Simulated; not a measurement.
# Bi4I4S4, r2SCAN with spin-orbit coupling: a self-consistent calculation at fixed positions

Program: an electronic-structure code (development build), plane waves with its own PAW datasets. The cell is strained, with displaced atoms. It was generated, and needn't be a real material.

## Input

Lengths are in Å, energies in eV and positions fractional. Keys for the starting density, mixing and convergence are left out.

```yaml
crystal:
  lattice:
    - [8.549161, -0.011729, -0.051315]
    - [-0.014073, 10.32025, -0.010576]
    - [-0.025112, -0.004314, 4.168402]
  atoms:
    - { symbol: Bi, position: [0.116702, 0.13521, 0.289899] }
    - { symbol: Bi, position: [0.87096, 0.862519, 0.717448] }
    - { symbol: Bi, position: [0.613965, 0.366728, 0.199068] }
    - { symbol: Bi, position: [0.364593, 0.628505, 0.767288] }
    - { symbol: I, position: [0.490366, 0.813223, 0.221292] }
    - { symbol: I, position: [0.50142, 0.164149, 0.809414] }
    - { symbol: I, position: [0.005783, 0.682918, 0.243114] }
    - { symbol: I, position: [0.023765, 0.318136, 0.72902] }
    - { symbol: S, position: [0.81535, 0.020372, 0.225111] }
    - { symbol: S, position: [0.184242, 0.967102, 0.742382] }
    - { symbol: S, position: [0.31556, 0.484814, 0.263244] }
    - { symbol: S, position: [0.676183, 0.539192, 0.750747] }
kpoints:
  mp_grid: { grid: [2, 2, 4], shift: [0.0, 0.5, 0.0] }
magnetization:
  noncollinear: true
  spin_orbit: true
scf:
  occupations: { method: gaussian, width: 0.2777 }
hamiltonian:
  pseudopotentials: { kind: paw_fr }
  xc: r2scan
basis:
  ecutwfc: 500
```

## Result

- Free energy: -83197.9424 eV per cell, -6933.1619 eV per atom (its zero depends on the PAW datasets)
- Energy extrapolated to zero smearing: -83197.9407 eV per cell
- Valence electrons: 152
- k-points at the start of the run: 8
- Spin: spinor wavefunctions, with every site's spin moment under 0.01 μB

Electrons near each atom are the smooth valence density's integral over a sphere (radii in Å: Bi 1.40, I 1.40, S 1.32). The spheres may overlap, only waves up to 11 Å⁻¹ are summed, and the values aren't ionic charges.

| Atom | Electrons |
|---|---|
| Bi 1 | 12.74 |
| Bi 2 | 12.69 |
| Bi 3 | 12.70 |
| Bi 4 | 12.75 |
| I 5 | 15.14 |
| I 6 | 15.12 |
| I 7 | 15.13 |
| I 8 | 15.16 |
| S 9 | 5.24 |
| S 10 | 5.21 |
| S 11 | 5.32 |
| S 12 | 5.20 |

Long-wave Fourier components of the smooth valence density, as the integral over the cell of the density times exp(-iG·r), in electrons:

| h k l | d, Å | Re | Im |
|---|---|---|---|
| 0 1 0 | 10.320 | 0.58 | 2.23 |
| 1 0 0 | 8.549 | -0.17 | -4.40 |
| 1 -1 0 | 6.592 | 7.43 | 2.82 |
| 1 1 0 | 6.574 | 5.68 | 2.15 |
| 0 2 0 | 5.160 | -22.7 | -2.94 |
| 1 -2 0 | 4.423 | 19.9 | -0.27 |
| 1 2 0 | 4.412 | -25.8 | 2.64 |
| 2 0 0 | 4.274 | 40.8 | -3.68 |
| 0 0 1 | 4.168 | 5.61 | -0.23 |
| 2 -1 0 | 3.953 | 32.7 | 4.58 |
| 2 1 0 | 3.945 | -30.4 | -0.20 |
| 0 1 -1 | 3.868 | -13.5 | -1.82 |
| 0 1 1 | 3.862 | 10.8 | -0.44 |
| 1 0 -1 | 3.764 | -14.0 | 2.01 |

This state isn't known to be the ground state.
